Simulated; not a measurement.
# Bi2F2I2, PBE: a self-consistent calculation at fixed positions

Program: an electronic-structure code (development build), plane waves with its own PAW datasets. The cell is a known structure type with other elements put in, then strained and with its atoms displaced. It was generated, and needn't be a real material.

## Input

Lengths are in Å, energies in eV and positions fractional. Keys for the starting density, mixing and convergence are left out.

```yaml
crystal:
  lattice:
    - [3.97905, 0.021789, 0.105226]
    - [0.021789, 4.042331, 0.103112]
    - [0.241195, 0.236348, 9.766332]
  atoms:
    - { symbol: Bi, position: [0.248934, 0.224977, 0.143155] }
    - { symbol: Bi, position: [0.723824, 0.747351, 0.866802] }
    - { symbol: F, position: [0.251826, 0.760734, 0.024134] }
    - { symbol: F, position: [0.705508, 0.287487, 0.018673] }
    - { symbol: I, position: [0.314329, 0.220147, 0.667458] }
    - { symbol: I, position: [0.731523, 0.833142, 0.35389] }
kpoints:
  mp_grid: { grid: [5, 5, 2], shift: [0.5, 0.0, 0.5] }
magnetization:
  spin_polarized: false
scf:
  occupations: { method: fermi_dirac }
  lower_state_search: "off"
hamiltonian:
  pseudopotentials: { kind: paw }
  xc: pbe
basis:
  ecutwfc: 420
```

## Result

- Free energy: -41434.6133 eV per cell, -6905.7689 eV per atom (its zero depends on the PAW datasets)
- Energy extrapolated to zero smearing: -41434.5589 eV per cell
- Valence electrons: 78
- k-points at the start of the run: 25
- Spin: not polarised

Electrons near each atom are the smooth valence density's integral over a sphere (radii in Å: Bi 1.40, F 0.96, I 1.40). The spheres may overlap, only waves up to 11 Å⁻¹ are summed, and the values aren't ionic charges.

| Atom | Electrons |
|---|---|
| Bi 1 | 12.68 |
| Bi 2 | 12.62 |
| F 3 | 6.71 |
| F 4 | 6.74 |
| I 5 | 15.04 |
| I 6 | 15.06 |

Long-wave Fourier components of the smooth valence density, as its integral over the cell times exp(-iG·r), in electrons:

| h k l | d, Å | Re | Im |
|---|---|---|---|
| 0 0 1 | 9.748 | 13.7 | -1.18 |
| 0 0 2 | 4.874 | -2.09 | -1.63 |
| 0 1 0 | 4.038 | 8.98 | -1.16 |
| 1 0 0 | 3.975 | -9.55 | 0.58 |
| 0 1 1 | 3.798 | -0.72 | -3.82 |
| 1 0 1 | 3.748 | 4.78 | -5.58 |
| 0 1 -1 | 3.668 | -8.95 | 4.13 |
| 1 0 -1 | 3.617 | -3.76 | 2.35 |
| 0 0 3 | 3.249 | 16.6 | -7.24 |
| 0 1 2 | 3.188 | -37.3 | 6.15 |
| 1 0 2 | 3.160 | -33.9 | 4.46 |
| 0 1 -2 | 3.037 | 28.8 | 1.62 |
| 1 0 -2 | 3.007 | 34.4 | 1.66 |
| 1 1 0 | 2.846 | -22.2 | 3.17 |

This state isn't known to be the ground state.
